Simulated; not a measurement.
# ScNi, HSE06: a self-consistent calculation at fixed positions

Program: an electronic-structure code (development build), plane waves with its own PAW datasets. The cell is a known structure type with other elements put in, then strained and with its atoms displaced. It was generated, and needn't be a real material.

## Input

Lengths are in Å, energies in eV and positions fractional. Keys for the starting density, mixing and convergence are left out.

```yaml
crystal:
  lattice:
    - [3.310235, -0.007606, 0.067982]
    - [-0.007606, 3.106053, 0.079072]
    - [0.067982, 0.079072, 3.15109]
  atoms:
    - { symbol: Sc, position: [0.484991, 0.500769, 0.484512] }
    - { symbol: Ni, position: [0.991574, 0.953224, 0.014674], spin: 2.0 }
kpoints:
  mp_grid: { grid: [5, 6, 6], shift: [0, 0, 0] }
magnetization:
  spin_polarized: true
scf:
  occupations: { method: fermi_dirac }
hamiltonian:
  pseudopotentials: { kind: paw }
  xc: hse06
basis:
  ecutwfc: 420
```

## Result

- Free energy: -7974.5666 eV per cell, -3987.2833 eV per atom (its zero depends on the PAW datasets)
- Energy extrapolated to zero smearing: -7974.5538 eV per cell
- Valence electrons: 29
- k-points at the start of the run: 92
- Spin: collinear
- Total spin moment of the cell: about 0.3 μB

Electrons near each atom are the smooth valence density's integral over a sphere (radii in Å: Sc 1.40, Ni 1.38). The spheres may overlap, only waves up to 11 Å⁻¹ are summed, and the values aren't ionic charges. The spin moments are the program's own, from other spheres that don't overlap.

| Atom | Electrons | Spin moment, μB |
|---|---|---|
| Sc 1 | 9.58 | -0.12 |
| Ni 2 | 17.64 | 0.72 |

Long-wave Fourier components of the smooth valence density, as the integral over the cell of the density times exp(-iG·r), in electrons:

| h k l | d, Å | Re | Im |
|---|---|---|---|
| 1 0 0 | 3.308 | 7.49 | 0.11 |
| 0 0 1 | 3.146 | 7.45 | -1.94 |
| 0 1 0 | 3.103 | 6.85 | 4.08 |
| 1 0 1 | 2.329 | 16.5 | 0.46 |
| 1 -1 0 | 2.270 | 15.9 | -2.29 |
| 0 1 1 | 2.267 | 16.0 | 2.75 |
| 1 1 0 | 2.256 | 15.4 | 4.32 |
| 1 0 -1 | 2.233 | 15.9 | 1.64 |
| 0 1 -1 | 2.155 | 14.7 | 3.75 |
| 1 1 1 | 1.893 | 5.90 | 1.80 |
| 1 -1 -1 | 1.848 | 5.97 | -1.44 |
| 1 -1 1 | 1.834 | 5.60 | -3.86 |
| 1 1 -1 | 1.779 | 5.07 | 4.01 |
| 2 0 0 | 1.654 | 11.5 | 1.47 |

This state isn't known to be the ground state.
